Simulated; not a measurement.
# Tl2S4Co4, PBEsol: a self-consistent calculation at fixed positions

Program: an electronic-structure code (development build), plane waves with its own PAW datasets. The cell is a crystal's, with a point defect. It was generated, and needn't be a real material.

## Input

Lengths are in Å, energies in eV and positions fractional. Keys for the starting density, mixing and convergence are left out.

```yaml
crystal:
  lattice:
    - [-0.202198, 7.553064, -0.163813]
    - [3.82098, -0.101099, 0.027128]
    - [1.81236, 1.981376, -6.721296]
  atoms:
    - { symbol: Tl, position: [0.01465, 0.988904, 0.005643] }
    - { symbol: Tl, position: [0.513717, 0.00382, 0.986029] }
    - { symbol: S, position: [0.171949, 0.332049, 0.291366] }
    - { symbol: S, position: [0.672255, 0.359838, 0.291763] }
    - { symbol: S, position: [0.326961, 0.673338, 0.69325] }
    - { symbol: Co, position: [0.817298, 0.645156, 0.707427] }
    - { symbol: Co, position: [0.379436, 0.242247, 0.496054] }
    - { symbol: Co, position: [0.875798, 0.247119, 0.495351] }
    - { symbol: S, position: [0.125281, 0.730873, 0.500915] }
    - { symbol: Co, position: [0.627458, 0.764091, 0.498808] }
kpoints:
  mp_grid: { grid: [3, 5, 3], shift: [0.5, 0.0, 0.5] }
magnetization:
  spin_polarized: false
scf:
  occupations: { method: fermi_dirac }
  lower_state_search: "off"
hamiltonian:
  pseudopotentials: { kind: paw }
  xc: pbesol
basis:
  ecutwfc: 420
```

## Result

- Free energy: -46500.1420 eV per cell, -4650.0142 eV per atom (its zero depends on the PAW datasets)
- Energy extrapolated to zero smearing: -46499.8916 eV per cell
- Valence electrons: 118
- k-points at the start of the run: 23
- Spin: not polarised

Electrons near each atom are the smooth valence density's integral over a sphere (radii in Å: Tl 1.40, S 1.32, Co 1.39). The spheres may overlap, only waves up to 11 Å⁻¹ are summed, and the values aren't ionic charges.

| Atom | Electrons |
|---|---|
| Tl 1 | 11.14 |
| Tl 2 | 11.16 |
| S 3 | 5.34 |
| S 4 | 5.34 |
| S 5 | 5.40 |
| Co 6 | 16.51 |
| Co 7 | 16.86 |
| Co 8 | 16.74 |
| S 9 | 5.35 |
| Co 10 | 16.78 |

Long-wave Fourier components of the smooth valence density, as the integral over the cell of the density times exp(-iG·r), in electrons:

| h k l | d, Å | Re | Im |
|---|---|---|---|
| 1 0 0 | 7.178 | -3.62 | 18.1 |
| 0 0 1 | 6.689 | -38.8 | 9.93 |
| 1 0 1 | 5.883 | -2.86 | -7.66 |
| 1 0 -1 | 4.279 | 16.1 | -13.2 |
| 0 1 0 | 3.682 | 4.52 | -1.80 |
| 2 0 1 | 3.670 | 2.61 | -22.1 |
| 0 1 1 | 3.658 | -0.76 | 2.88 |
| 2 0 0 | 3.589 | 1.88 | 15.0 |
| 1 0 2 | 3.469 | -6.90 | -4.69 |
| 1 -1 0 | 3.465 | 10.7 | -2.51 |
| 0 0 2 | 3.344 | 38.9 | -3.47 |
| 1 1 1 | 3.313 | 13.2 | -2.70 |
| 1 -1 -1 | 3.208 | -15.6 | -9.08 |
| 1 1 0 | 3.116 | -18.1 | -8.86 |

This state isn't known to be the ground state. Spin polarisation was switched off, and a magnetic state may lie much lower.
